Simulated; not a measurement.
# FeSnSe2S4, a composed functional +U: a self-consistent calculation at fixed positions

Program: an electronic-structure code (development build), plane waves with its own PAW datasets. The cell is a known structure type with other elements put in, at an estimated volume. It was generated, and needn't be a real material.

## Input

Lengths are in Å, energies in eV and positions fractional. Keys for the starting density, mixing and convergence are left out.

```yaml
crystal:
  lattice:
    - [0.0, 5.917846, 0.0]
    - [5.917846, 0.0, 0.0]
    - [2.958923, 2.958923, -5.64979]
  atoms:
    - { symbol: Fe, position: [0.0, 0.0, 0.0] }
    - { symbol: Sn, position: [0.5, 0.5, 0.0] }
    - { symbol: Se, position: [0.25, 0.75, 0.5] }
    - { symbol: Se, position: [0.75, 0.25, 0.5] }
    - { symbol: S, position: [0.377, 0.377, 0.736] }
    - { symbol: S, position: [0.623, 0.113, 0.264] }
    - { symbol: S, position: [0.887, 0.887, 0.736] }
    - { symbol: S, position: [0.113, 0.623, 0.264] }
kpoints:
  mp_grid: { grid: [4, 4, 3], shift: [0.5, 0.5, 0.5] }
magnetization:
  spin_polarized: false
scf:
  occupations: { method: fermi_dirac, width: 0.0158 }
  lower_state_search: "off"
hamiltonian:
  pseudopotentials: { kind: paw }
  xc: { exchange: b88, correlation: lyp }
  hubbard:
    projectors: all-electron-ortho-atomic
    sites: [{ species: Fe, l: d, u_eff: 4.41 }]
basis:
  ecutwfc: 420
```

## Result

- Free energy: -25107.9297 eV per cell, -3138.4912 eV per atom (its zero depends on the PAW datasets)
- Energy extrapolated to zero smearing: -25107.9270 eV per cell
- Valence electrons: 86
- k-points at the start of the run: 16
- Spin: not polarised

Electrons near each atom are the smooth valence density's integral over a sphere (radii in Å: Fe 1.40, Sn 1.40, Se 1.40, S 1.32). The spheres may overlap, only waves up to 11 Å⁻¹ are summed, and the values aren't ionic charges.

| Atom | Electrons |
|---|---|
| Fe 1 | 15.10 |
| Sn 2 | 12.22 |
| Se 3 | 14.88 |
| Se 4 | 14.88 |
| S 5 | 5.29 |
| S 6 | 5.29 |
| S 7 | 5.30 |
| S 8 | 5.29 |

Eigenvalues of the Hubbard occupation matrices (for one spin):

- Fe 1 3d: 0.10 0.32 0.97 0.98 0.98

Long-wave Fourier components of the smooth valence density, as its integral over the cell times exp(-iG·r), in electrons:

| h k l | d, Å | Re | Im |
|---|---|---|---|
| 0 0 1 | 5.650 | -3.84 | 0.00 |
| 0 1 0 | 5.242 | 3.19 | -0.01 |
| 0 1 1 | 5.242 | 3.16 | -0.03 |
| 1 0 0 | 5.242 | 3.19 | -0.01 |
| 1 0 1 | 5.242 | 3.16 | -0.03 |
| 1 1 1 | 4.184 | -2.18 | -0.07 |
| 1 -1 0 | 4.184 | -2.19 | 0.00 |
| 1 1 0 | 3.363 | 44.1 | 12.3 |
| 1 1 2 | 3.363 | 44.0 | -12.4 |
| 1 -1 1 | 3.363 | 44.0 | 12.4 |
| 1 -1 -1 | 3.363 | 44.0 | -12.4 |
| 0 1 2 | 3.178 | 2.89 | -0.03 |
| 0 1 -1 | 3.178 | 2.98 | -0.03 |
| 1 0 2 | 3.178 | 2.89 | -0.03 |

This state isn't known to be the ground state.
